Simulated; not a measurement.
# Os4Na4Li4, PBE: a self-consistent calculation at fixed positions

Program: an electronic-structure code (development build), plane waves with its own PAW datasets. The cell is a known structure type with other elements put in, then strained and with its atoms displaced. It was generated, and needn't be a real material.

## Input

Lengths are in Å, energies in eV and positions fractional. Keys for the starting density, mixing and convergence are left out.

```yaml
crystal:
  lattice:
    - [6.820733, -0.055049, -0.047237]
    - [-0.032513, 3.996866, -0.043663]
    - [-0.049674, -0.077741, 7.356171]
  atoms:
    - { symbol: Os, position: [0.269363, 0.240055, 0.408488] }
    - { symbol: Os, position: [0.226124, 0.742569, 0.922225] }
    - { symbol: Os, position: [0.763086, 0.261495, 0.084598] }
    - { symbol: Os, position: [0.714452, 0.74873, 0.5788] }
    - { symbol: Na, position: [0.015385, 0.240611, 0.701833] }
    - { symbol: Na, position: [0.484753, 0.744335, 0.220998] }
    - { symbol: Na, position: [0.512565, 0.237473, 0.788067] }
    - { symbol: Na, position: [0.985248, 0.76449, 0.312433] }
    - { symbol: Li, position: [0.138879, 0.26243, 0.074529] }
    - { symbol: Li, position: [0.349791, 0.724467, 0.584792] }
    - { symbol: Li, position: [0.675514, 0.256771, 0.445373] }
    - { symbol: Li, position: [0.839316, 0.746573, 0.935655] }
kpoints:
  mp_grid: { grid: [3, 5, 3], shift: [0.5, 0.5, 0.5] }
magnetization:
  spin_polarized: false
scf:
  occupations: { method: fermi_dirac }
  lower_state_search: "off"
hamiltonian:
  pseudopotentials: { kind: paw }
  xc: pbe
basis:
  ecutwfc: 420
```

## Result

- Free energy: -52283.5873 eV per cell, -4356.9656 eV per atom (its zero depends on the PAW datasets)
- Energy extrapolated to zero smearing: -52283.1769 eV per cell
- Valence electrons: 112
- k-points at the start of the run: 23
- Spin: not polarised

Electrons near each atom are the smooth valence density's integral over a sphere (radii in Å: Os 1.40, Na 1.40, Li 1.40). The spheres may overlap, only waves up to 11 Å⁻¹ are summed, and the values aren't ionic charges.

| Atom | Electrons |
|---|---|
| Os 1 | 14.54 |
| Os 2 | 14.54 |
| Os 3 | 14.54 |
| Os 4 | 14.64 |
| Na 5 | 8.53 |
| Na 6 | 8.57 |
| Na 7 | 8.57 |
| Na 8 | 8.57 |
| Li 9 | 3.42 |
| Li 10 | 3.36 |
| Li 11 | 3.62 |
| Li 12 | 3.38 |

Long-wave Fourier components of the smooth valence density, as its integral over the cell times exp(-iG·r), in electrons:

| h k l | d, Å | Re | Im |
|---|---|---|---|
| 0 0 1 | 7.354 | -1.82 | -1.07 |
| 1 0 0 | 6.820 | -1.24 | 0.14 |
| 1 0 -1 | 5.036 | 3.11 | -0.30 |
| 1 0 1 | 4.966 | 2.47 | -1.06 |
| 0 1 0 | 3.996 | 0.00 | 0.03 |
| 0 0 2 | 3.677 | 3.06 | 1.36 |
| 0 1 -1 | 3.543 | -4.38 | -1.24 |
| 0 1 1 | 3.479 | 1.21 | -0.69 |
| 1 -1 0 | 3.473 | 0.45 | 0.24 |
| 1 1 0 | 3.423 | 0.88 | -1.48 |
| 2 0 0 | 3.410 | -14.6 | -3.03 |
| 1 0 -2 | 3.256 | -25.4 | 0.06 |
| 1 0 2 | 3.218 | 28.6 | 3.36 |
| 1 -1 1 | 3.154 | -29.0 | -2.18 |

This state isn't known to be the ground state.
